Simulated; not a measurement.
# Br8Ba4, PBE: a self-consistent calculation at fixed positions

Program: an electronic-structure code (development build), plane waves with its own PAW datasets. The cell is a slab in vacuum. It was generated, and needn't be a real material.

## Input

Lengths are in Å, energies in eV and positions fractional. Keys for the starting density, mixing and convergence are left out.

```yaml
crystal:
  lattice:
    - [9.83859, 0.0, 0.0]
    - [0.032322, 8.253929, 0.0]
    - [0.0, 0.0, 12.457762]
  atoms:
    - { symbol: Br, position: [0.840038, 0.989403, 0.083146] }
    - { symbol: Br, position: [0.342732, 0.454142, 0.283439] }
    - { symbol: Br, position: [0.65393, 0.490551, 0.074264] }
    - { symbol: Br, position: [0.157917, 0.967532, 0.287912] }
    - { symbol: Ba, position: [0.14545, 0.25463, 0.087611] }
    - { symbol: Ba, position: [0.594271, 0.247137, 0.28118] }
    - { symbol: Ba, position: [0.38214, 0.764872, 0.089127] }
    - { symbol: Ba, position: [0.899406, 0.752857, 0.292503] }
    - { symbol: Br, position: [0.40722, 0.152677, 0.11053] }
    - { symbol: Br, position: [0.908586, 0.371101, 0.306721] }
    - { symbol: Br, position: [0.018284, 0.630474, 0.057391] }
    - { symbol: Br, position: [0.600169, 0.871955, 0.302704] }
kpoints:
  mp_grid: { grid: [2, 2, 1], shift: [0.5, 0.5, 0.0] }
magnetization:
  spin_polarized: false
scf:
  occupations: { method: fermi_dirac }
  lower_state_search: "off"
hamiltonian:
  pseudopotentials: { kind: paw }
  xc: pbe
basis:
  ecutwfc: 420
```

## Result

- Free energy: -46085.8091 eV per cell, -3840.4841 eV per atom (its zero depends on the PAW datasets)
- Energy extrapolated to zero smearing: -46085.8091 eV per cell
- Valence electrons: 96
- k-points at the start of the run: 2
- Spin: not polarised

Electrons near each atom are the smooth valence density's integral over a sphere (radii in Å: Br 1.40, Ba 1.40). The spheres may overlap, only waves up to 11 Å⁻¹ are summed, and the values aren't ionic charges.

| Atom | Electrons |
|---|---|
| Br 1 | 6.04 |
| Br 2 | 6.09 |
| Br 3 | 6.04 |
| Br 4 | 6.08 |
| Ba 5 | 7.35 |
| Ba 6 | 7.36 |
| Ba 7 | 7.26 |
| Ba 8 | 7.33 |
| Br 9 | 6.24 |
| Br 10 | 6.08 |
| Br 11 | 6.04 |
| Br 12 | 6.11 |

Long-wave Fourier components of the smooth valence density, as its integral over the cell times exp(-iG·r), in electrons:

| h k l | d, Å | Re | Im |
|---|---|---|---|
| 0 0 1 | 12.458 | 27.2 | -66.5 |
| 1 0 0 | 9.838 | -0.08 | 0.61 |
| 0 1 0 | 8.254 | 0.17 | -1.13 |
| 1 0 1 | 7.721 | 1.73 | -3.91 |
| 1 0 -1 | 7.721 | -1.47 | -7.51 |
| 0 1 1 | 6.881 | -3.33 | -1.80 |
| 0 1 -1 | 6.881 | 0.98 | 1.70 |
| 1 1 0 | 6.336 | -5.18 | 4.15 |
| 1 -1 0 | 6.311 | 2.52 | -6.76 |
| 0 0 2 | 6.229 | -14.5 | -13.6 |
| 1 1 1 | 5.647 | 3.00 | 1.14 |
| 1 1 -1 | 5.647 | -6.24 | -5.20 |
| 1 -1 1 | 5.630 | -3.67 | -2.02 |
| 1 -1 -1 | 5.630 | 7.94 | 1.95 |

This state isn't known to be the ground state.
